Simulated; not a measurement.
# Ti2Ge2Sm2, PBE +U: a self-consistent calculation at fixed positions

Program: an electronic-structure code (development build), plane waves with its own PAW datasets. The cell matches entry 1521590 of the Crystallography Open Database, at 1.049 times its volume per atom.

## Input

Lengths are in Å, energies in eV and positions fractional. Keys for the starting density, mixing and convergence are left out.

```yaml
crystal:
  lattice:
    - [-2.0725666, 2.0725666, 7.87666766]
    - [2.0725666, -2.0725666, 7.87666766]
    - [2.0725666, 2.0725666, -7.87666766]
  atoms:
    - { symbol: Ti, position: [0.5, 0.0, 0.5], spin: 1.0 }
    - { symbol: Ti, position: [0.0, 0.5, 0.5], spin: 1.0 }
    - { symbol: Ge, position: [0.134, 0.134, 0.0] }
    - { symbol: Ge, position: [0.866, 0.866, 0.0] }
    - { symbol: Sm, position: [0.323, 0.323, 0.0], spin: 5.0 }
    - { symbol: Sm, position: [0.677, 0.677, 0.0], spin: 5.0 }
kpoints:
  mp_grid: { grid: [5, 5, 6], shift: [0.0, 0.0, 0.5] }
magnetization:
  spin_polarized: true
scf:
  occupations: { method: fermi_dirac, width: 0.0344 }
hamiltonian:
  pseudopotentials: { kind: paw }
  xc: pbe
  hubbard:
    projectors: all-electron-ortho-atomic
    sites:
      - { species: Sm, l: f, u: 4.09, j: 0.66 }
      - { species: Ti, l: d, u: 4.7, j: 0.64 }
basis:
  ecutwfc: 420
```

## Result

- Free energy: -30074.3521 eV per cell, -5012.3920 eV per atom (its zero depends on the PAW datasets)
- Energy extrapolated to zero smearing: -30074.3367 eV per cell
- Valence electrons: 84
- k-points at the start of the run: 75 (the crystal's symmetry wasn't imposed)
- Spin: collinear
- Total spin moment of the cell: about 14.4 μB

Electrons near each atom are the smooth valence density's integral over a sphere (radii in Å: Ti 1.40, Ge 1.40, Sm 1.40). The spheres may overlap, only waves up to 11 Å⁻¹ are summed, and the values aren't ionic charges. The spin moments are the program's own, from other spheres that don't overlap.

| Atom | Electrons | Spin moment, μB |
|---|---|---|
| Ti 1 | 10.65 | 1.36 |
| Ti 2 | 10.65 | 1.43 |
| Ge 3 | 13.12 | -0.12 |
| Ge 4 | 13.12 | -0.12 |
| Sm 5 | 13.76 | 5.38 |
| Sm 6 | 13.76 | 5.38 |

Long-wave Fourier components of the smooth valence density, as its integral over the cell times exp(-iG·r), in electrons:

| h k l | d, Å | Re | Im |
|---|---|---|---|
| 1 1 -1 | 7.877 | 1.53 | 0.00 |
| 0 1 0 | 4.009 | 5.23 | 0.00 |
| 0 1 -1 | 4.009 | 5.26 | 0.00 |
| 1 0 0 | 4.009 | 5.26 | 0.00 |
| 1 0 -1 | 4.009 | 5.23 | 0.00 |
| 2 2 -2 | 3.938 | -10.1 | 0.00 |
| 2 1 -2 | 3.254 | 1.57 | 0.00 |
| 1 2 -2 | 3.254 | 1.60 | 0.00 |
| 1 2 -1 | 3.254 | 1.57 | 0.00 |
| 2 1 -1 | 3.254 | 1.60 | 0.00 |
| 0 0 1 | 2.931 | 21.8 | 0.00 |
| 1 -1 0 | 2.931 | 21.9 | 0.00 |
| 0 2 -1 | 2.747 | -25.2 | 0.00 |
| 1 1 0 | 2.747 | -25.2 | 0.00 |

This state isn't known to be the ground state. An open f shell has many self-consistent states, and a run often ends in a higher one.
